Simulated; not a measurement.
# NbPd3, a composed functional: a self-consistent calculation at fixed positions

Program: an electronic-structure code (development build), plane waves with its own PAW datasets. The cell is a known structure type with other elements put in, at an estimated volume. It was generated, and needn't be a real material.

## Input

Lengths are in Å, energies in eV and positions fractional. Keys for the starting density, mixing and convergence are left out.

```yaml
crystal:
  lattice:
    - [3.988007, 0.0, 0.0]
    - [0.0, 3.988007, 0.0]
    - [0.0, 0.0, 3.988007]
  atoms:
    - { symbol: Nb, position: [0.0, 0.0, 0.0] }
    - { symbol: Pd, position: [0.0, 0.5, 0.5] }
    - { symbol: Pd, position: [0.5, 0.0, 0.5] }
    - { symbol: Pd, position: [0.5, 0.5, 0.0] }
kpoints:
  mp_grid: { grid: [5, 5, 5], shift: [0.5, 0.5, 0.5] }
magnetization:
  spin_polarized: false
scf:
  occupations: { method: fermi_dirac, width: 0.0924 }
  lower_state_search: "off"
hamiltonian:
  pseudopotentials: { kind: paw }
  xc: { exchange: r2scan, correlation: pbe }
basis:
  ecutwfc: 500
```

## Result

- Free energy: -25520.1328 eV per cell, -6380.0332 eV per atom (its zero depends on the PAW datasets)
- Energy extrapolated to zero smearing: -25520.0575 eV per cell
- Valence electrons: 67
- k-points at the start of the run: 10
- Spin: not polarised

Electrons near each atom are the smooth valence density's integral over a sphere (radii in Å: Nb 1.40, Pd 1.40). The spheres may overlap, only waves up to 11 Å⁻¹ are summed, and the values aren't ionic charges.

| Atom | Electrons |
|---|---|
| Nb 1 | 11.19 |
| Pd 2 | 17.44 |
| Pd 3 | 17.44 |
| Pd 4 | 17.44 |

Long-wave Fourier components of the smooth valence density, as the integral over the cell of the density times exp(-iG·r), in electrons:

| h k l | d, Å | Re | Im |
|---|---|---|---|
| 0 0 1 | 3.988 | -5.29 | 0.00 |
| 0 1 0 | 3.988 | -5.29 | 0.00 |
| 1 0 0 | 3.988 | -5.29 | 0.00 |
| 0 1 1 | 2.820 | -4.84 | 0.00 |
| 0 1 -1 | 2.820 | -4.84 | 0.00 |
| 1 0 1 | 2.820 | -4.84 | 0.00 |
| 1 0 -1 | 2.820 | -4.84 | 0.00 |
| 1 1 0 | 2.820 | -4.84 | 0.00 |
| 1 -1 0 | 2.820 | -4.84 | 0.00 |
| 1 1 1 | 2.303 | 31.5 | 0.00 |
| 1 1 -1 | 2.303 | 31.5 | 0.00 |
| 1 -1 1 | 2.303 | 31.5 | 0.00 |
| 1 -1 -1 | 2.303 | 31.5 | 0.00 |
| 0 0 2 | 1.994 | 25.7 | 0.00 |

This state isn't known to be the ground state.
